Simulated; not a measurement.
# F6FeNb, PBE: a self-consistent calculation at fixed positions

Program: an electronic-structure code (development build), plane waves with its own PAW datasets. The cell matches entry 1000244 of the Crystallography Open Database, at 1.035 times its volume per atom.

## Input

Lengths are in Å, energies in eV and positions fractional. Keys for the starting density, mixing and convergence are left out.

```yaml
crystal:
  lattice:
    - [2.72854157, 1.57532278, 4.77019802]
    - [-2.72854157, 1.57532278, 4.77019802]
    - [0.0, -3.15064557, 4.77019802]
  atoms:
    - { symbol: F, position: [0.3557, 0.1713, 0.7379] }
    - { symbol: F, position: [0.7379, 0.3557, 0.1713] }
    - { symbol: F, position: [0.1713, 0.7379, 0.3557] }
    - { symbol: F, position: [0.6443, 0.8287, 0.2621] }
    - { symbol: F, position: [0.2621, 0.6443, 0.8287] }
    - { symbol: F, position: [0.8287, 0.2621, 0.6443] }
    - { symbol: Fe, position: [0.0, 0.0, 0.0], spin: 4, spin_axis: [0.47729, 0.27556, 0.83442] }
    - { symbol: Nb, position: [0.5, 0.5, 0.5], spin: 1, spin_axis: [0.47729, 0.27556, 0.83442] }
kpoints:
  mp_grid: { grid: [4, 4, 4], shift: [0.5, 0.5, 0.5] }
magnetization:
  noncollinear: true
  spin_orbit: false
scf:
  occupations: { method: fermi_dirac, width: 0.0813 }
hamiltonian:
  pseudopotentials: { kind: paw }
  xc: pbe
basis:
  ecutwfc: 420
```

## Result

- Free energy: -13887.0281 eV per cell, -1735.8785 eV per atom (its zero depends on the PAW datasets)
- Energy extrapolated to zero smearing: -13886.9643 eV per cell
- Valence electrons: 71
- k-points at the start of the run: 12
- Spin: spinor wavefunctions
- Total spin moment of the cell: about (1.4, 0.8, 2.5) μB

Electrons near each atom are the smooth valence density's integral over a sphere (radii in Å: F 0.96, Fe 1.40, Nb 1.40). The spheres may overlap, only waves up to 11 Å⁻¹ are summed, and the values aren't ionic charges. The spin moments are the program's own, under a smooth weight round each atom that overlaps its neighbours', so an atom can show some of a neighbour's spin and they needn't add up to the total.

| Atom | Electrons | Spin moment (x, y, z), μB |
|---|---|---|
| F 1 | 6.75 | 0.02, 0.01, 0.04 |
| F 2 | 6.75 | 0.02, 0.01, 0.04 |
| F 3 | 6.75 | 0.02, 0.01, 0.04 |
| F 4 | 6.75 | 0.02, 0.01, 0.04 |
| F 5 | 6.75 | 0.02, 0.01, 0.04 |
| F 6 | 6.75 | 0.02, 0.01, 0.04 |
| Fe 7 | 15.10 | 1.56, 0.90, 2.73 |
| Nb 8 | 12.17 | -0.22, -0.13, -0.38 |

Long-wave Fourier components of the smooth valence density, as its integral over the cell times exp(-iG·r), in electrons:

| h k l | d, Å | Re | Im |
|---|---|---|---|
| 1 1 1 | 4.770 | 0.54 | 0.00 |
| 0 1 0 | 4.488 | 1.48 | 0.00 |
| 1 0 0 | 4.488 | 1.48 | 0.00 |
| 0 0 1 | 4.488 | 1.48 | 0.00 |
| 0 1 1 | 3.943 | 29.4 | 0.00 |
| 1 1 0 | 3.943 | 29.4 | 0.00 |
| 1 0 1 | 3.943 | 29.4 | 0.00 |
| 1 2 1 | 2.853 | 10.4 | 0.00 |
| 2 1 1 | 2.853 | 10.4 | 0.00 |
| 1 1 2 | 2.853 | 10.4 | 0.00 |
| 1 -1 0 | 2.728 | 3.82 | 0.00 |
| 1 0 -1 | 2.728 | 3.82 | 0.00 |
| 0 1 -1 | 2.728 | 3.82 | 0.00 |
| 1 2 2 | 2.448 | 5.67 | 0.00 |

A later search on this cell and these settings reached a state 1.5 meV per atom lower, so the state above isn't the ground state.
